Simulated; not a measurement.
# HoH2, PBE: a self-consistent calculation at fixed positions

Program: an electronic-structure code (development build), plane waves with its own PAW datasets. The cell is a known structure type with other elements put in, at an estimated volume. It was generated, and needn't be a real material.

## Input

Lengths are in Å, energies in eV and positions fractional. Keys for the starting density, mixing and convergence are left out.

```yaml
crystal:
  lattice:
    - [-2.00091993, 2.00091993, 2.45478752]
    - [2.00091993, -2.00091993, 2.45478752]
    - [2.00091993, 2.00091993, -2.45478752]
  atoms:
    - { symbol: Ho, position: [0.0, 0.0, 0.0], spin: 4, spin_axis: [1.0, 0.0, 0.0] }
    - { symbol: H, position: [0.75, 0.25, 0.5] }
    - { symbol: H, position: [0.25, 0.75, 0.5] }
kpoints:
  mp_grid: { grid: [6, 6, 6], shift: [0.5, 0.5, 0.5] }
magnetization:
  noncollinear: true
  spin_orbit: false
  spin_spiral: { q: [0.206, 0.416, -0.396] }
scf:
  occupations: { method: fermi_dirac }
hamiltonian:
  pseudopotentials: { kind: paw }
  xc: pbe
basis:
  ecutwfc: 420
```

## Result

- Free energy: -11352.9031 eV per cell, -3784.3010 eV per atom (its zero depends on the PAW datasets)
- Energy extrapolated to zero smearing: -11352.8543 eV per cell
- Valence electrons: 23
- k-points at the start of the run: 108
- Spin: spinor wavefunctions

Electrons near each atom are the smooth valence density's integral over a sphere (radii in Å: Ho 1.40, H 0.66). The spheres may overlap, only waves up to 11 Å⁻¹ are summed, and the values aren't ionic charges. The spin moments are the program's own, under a smooth weight round each atom that overlaps its neighbours', so an atom can show some of a neighbour's spin and they needn't add up to the total. Each is in the spiral's frame at its atom.

| Atom | Electrons | Spin moment (x, y, z), μB |
|---|---|---|
| Ho 1 | 18.80 | 3.45, 0.00, 0.00 |
| H 2 | 0.67 | 0.04, 0.00, 0.00 |
| H 3 | 0.67 | 0.04, 0.00, 0.00 |

Long-wave Fourier components of the smooth valence density, as the integral over the cell of the density times exp(-iG·r), in electrons:

| h k l | d, Å | Re | Im |
|---|---|---|---|
| 0 1 0 | 3.102 | 13.8 | 0.00 |
| 0 1 -1 | 3.102 | 13.8 | 0.00 |
| 1 0 0 | 3.102 | 13.8 | 0.00 |
| 1 0 -1 | 3.102 | 13.8 | 0.00 |
| 0 0 1 | 2.830 | 11.5 | 0.00 |
| 1 -1 0 | 2.830 | 11.5 | 0.00 |
| 1 1 -1 | 2.455 | 10.3 | 0.00 |
| 1 -1 1 | 2.001 | 10.4 | 0.00 |
| 1 -1 -1 | 2.001 | 10.4 | 0.00 |
| 0 2 -1 | 1.854 | 9.37 | 0.00 |
| 1 1 0 | 1.854 | 9.37 | 0.00 |
| 1 1 -2 | 1.854 | 9.37 | 0.00 |
| 2 0 -1 | 1.854 | 9.37 | 0.00 |
| 0 1 1 | 1.681 | 7.37 | 0.00 |

This state isn't known to be the ground state. An open f shell has many self-consistent states, and a run often ends in a higher one.
